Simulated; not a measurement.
# Yb10Ge6, RPBE: a self-consistent calculation at fixed positions

Program: an electronic-structure code (development build), plane waves with its own PAW datasets. The cell is a known structure type with other elements put in, then strained and with its atoms displaced. It was generated, and needn't be a real material.

## Input

Lengths are in Å, energies in eV and positions fractional. Keys for the starting density, mixing and convergence are left out.

```yaml
crystal:
  lattice:
    - [8.300493, -0.099396, 0.19038]
    - [-4.236326, 7.052328, -0.163817]
    - [0.142332, -0.059243, 5.939506]
  atoms:
    - { symbol: Yb, position: [0.335502, 0.65507, 0.010083] }
    - { symbol: Yb, position: [0.645572, 0.304396, 0.477588] }
    - { symbol: Yb, position: [0.659472, 0.320937, 0.976799] }
    - { symbol: Yb, position: [0.336778, 0.676738, 0.517003] }
    - { symbol: Ge, position: [0.607026, 0.019616, 0.26544] }
    - { symbol: Ge, position: [0.610835, 0.639414, 0.728402] }
    - { symbol: Ge, position: [0.012955, 0.614667, 0.221023] }
    - { symbol: Ge, position: [0.37428, 0.005123, 0.77385] }
    - { symbol: Ge, position: [0.389369, 0.365779, 0.217482] }
    - { symbol: Ge, position: [0.990993, 0.373401, 0.759485] }
    - { symbol: Yb, position: [0.265847, 0.001335, 0.248278] }
    - { symbol: Yb, position: [0.268868, 0.260801, 0.736923] }
    - { symbol: Yb, position: [0.011628, 0.242355, 0.251599] }
    - { symbol: Yb, position: [0.750539, 0.015357, 0.732298] }
    - { symbol: Yb, position: [0.769651, 0.785416, 0.22273] }
    - { symbol: Yb, position: [0.989163, 0.736511, 0.745791] }
kpoints:
  mp_grid: { grid: [3, 3, 3], shift: [0.0, 0.5, 0.0] }
magnetization:
  spin_polarized: false
scf:
  occupations: { method: methfessel_paxton, width: 0.1152 }
  lower_state_search: "off"
hamiltonian:
  pseudopotentials: { kind: paw }
  xc: rpbe
basis:
  ecutwfc: 420
```

## Result

- Free energy: -163879.7505 eV per cell, -10242.4844 eV per atom (its zero depends on the PAW datasets)
- Energy extrapolated to zero smearing: -163879.7569 eV per cell
- Valence electrons: 324
- k-points at the start of the run: 14
- Spin: not polarised

Electrons near each atom are the smooth valence density's integral over a sphere (radii in Å: Yb 1.40, Ge 1.40). The spheres may overlap, only waves up to 11 Å⁻¹ are summed, and the values aren't ionic charges.

| Atom | Electrons |
|---|---|
| Yb 1 | 22.25 |
| Yb 2 | 22.36 |
| Yb 3 | 22.31 |
| Yb 4 | 22.22 |
| Ge 5 | 13.36 |
| Ge 6 | 13.21 |
| Ge 7 | 13.12 |
| Ge 8 | 13.27 |
| Ge 9 | 13.22 |
| Ge 10 | 13.23 |
| Yb 11 | 22.27 |
| Yb 12 | 22.18 |
| Yb 13 | 22.14 |
| Yb 14 | 22.26 |
| Yb 15 | 22.08 |
| Yb 16 | 22.11 |

Long-wave Fourier components of the smooth valence density, as its integral over the cell times exp(-iG·r), in electrons:

| h k l | d, Å | Re | Im |
|---|---|---|---|
| 1 -1 0 | 7.209 | -17.0 | 0.89 |
| 1 0 0 | 7.062 | -19.5 | -3.23 |
| 0 1 0 | 7.000 | -2.43 | -8.02 |
| 0 0 1 | 5.934 | 3.60 | 1.40 |
| 1 -1 1 | 4.699 | 1.25 | -4.20 |
| 1 0 1 | 4.612 | -0.41 | -3.26 |
| 0 1 -1 | 4.569 | -4.81 | 10.7 |
| 0 1 1 | 4.485 | -9.93 | -6.06 |
| 1 0 -1 | 4.477 | 6.86 | 0.59 |
| 1 -1 -1 | 4.473 | 4.18 | -3.59 |
| 2 -1 0 | 4.146 | 5.84 | 3.69 |
| 1 -2 0 | 4.109 | 11.4 | -6.24 |
| 1 1 0 | 4.027 | 3.78 | 17.5 |
| 2 -2 0 | 3.605 | -42.0 | 10.5 |

This state isn't known to be the ground state.
